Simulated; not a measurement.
# YI, r2SCAN50: a self-consistent calculation at fixed positions

Program: an electronic-structure code (development build), plane waves with its own PAW datasets. The cell is a known structure type with other elements put in, at an estimated volume. It was generated, and needn't be a real material.

## Input

Lengths are in Å, energies in eV and positions fractional. Keys for the starting density, mixing and convergence are left out.

```yaml
crystal:
  lattice:
    - [0.0, 3.196496, 3.196496]
    - [3.196496, 0.0, 3.196496]
    - [3.196496, 3.196496, 0.0]
  atoms:
    - { symbol: "Y", position: [0.0, 0.0, 0.0] }
    - { symbol: I, position: [0.5, 0.5, 0.5] }
kpoints:
  mp_grid: { grid: [3, 3, 3], shift: [0, 0, 0] }
magnetization:
  spin_polarized: false
scf:
  occupations: { method: fermi_dirac, width: 0.0441 }
hamiltonian:
  pseudopotentials: { kind: paw }
  xc: r2scan50
basis:
  ecutwfc: 500
```

## Result

The hybrid ran on the mesh above. Its free energy and density were then corrected to a 5×5×5 mesh, by adding the change that an r2SCAN run showed between the two meshes.

- Free energy: -11387.9071 eV per cell, -5693.9536 eV per atom (its zero depends on the PAW datasets)
- Valence electrons: 28
- k-points at the start of the run: 4
- Spin: not polarised

Electrons near each atom are the smooth valence density's integral over a sphere (radii in Å: Y 1.40, I 1.40). The spheres may overlap, only waves up to 11 Å⁻¹ are summed, and the values aren't ionic charges.

| Atom | Electrons |
|---|---|
| Y 1 | 8.74 |
| I 2 | 15.17 |

Long-wave Fourier components of the smooth valence density, as its integral over the cell times exp(-iG·r), in electrons:

| h k l | d, Å | Re | Im |
|---|---|---|---|
| 0 0 1 | 3.691 | -5.43 | 0.00 |
| 0 1 0 | 3.691 | -5.43 | 0.00 |
| 1 0 0 | 3.691 | -5.43 | 0.00 |
| 1 1 1 | 3.691 | -5.43 | 0.00 |
| 0 1 1 | 3.196 | 16.0 | 0.00 |
| 1 0 1 | 3.196 | 16.0 | 0.00 |
| 1 1 0 | 3.196 | 16.0 | 0.00 |
| 0 1 -1 | 2.260 | 11.1 | 0.00 |
| 1 0 -1 | 2.260 | 11.1 | 0.00 |
| 1 1 2 | 2.260 | 11.1 | 0.00 |
| 1 2 1 | 2.260 | 11.1 | 0.00 |
| 1 -1 0 | 2.260 | 11.1 | 0.00 |
| 2 1 1 | 2.260 | 11.1 | 0.00 |
| 0 1 2 | 1.928 | -3.47 | 0.00 |

This state isn't known to be the ground state.
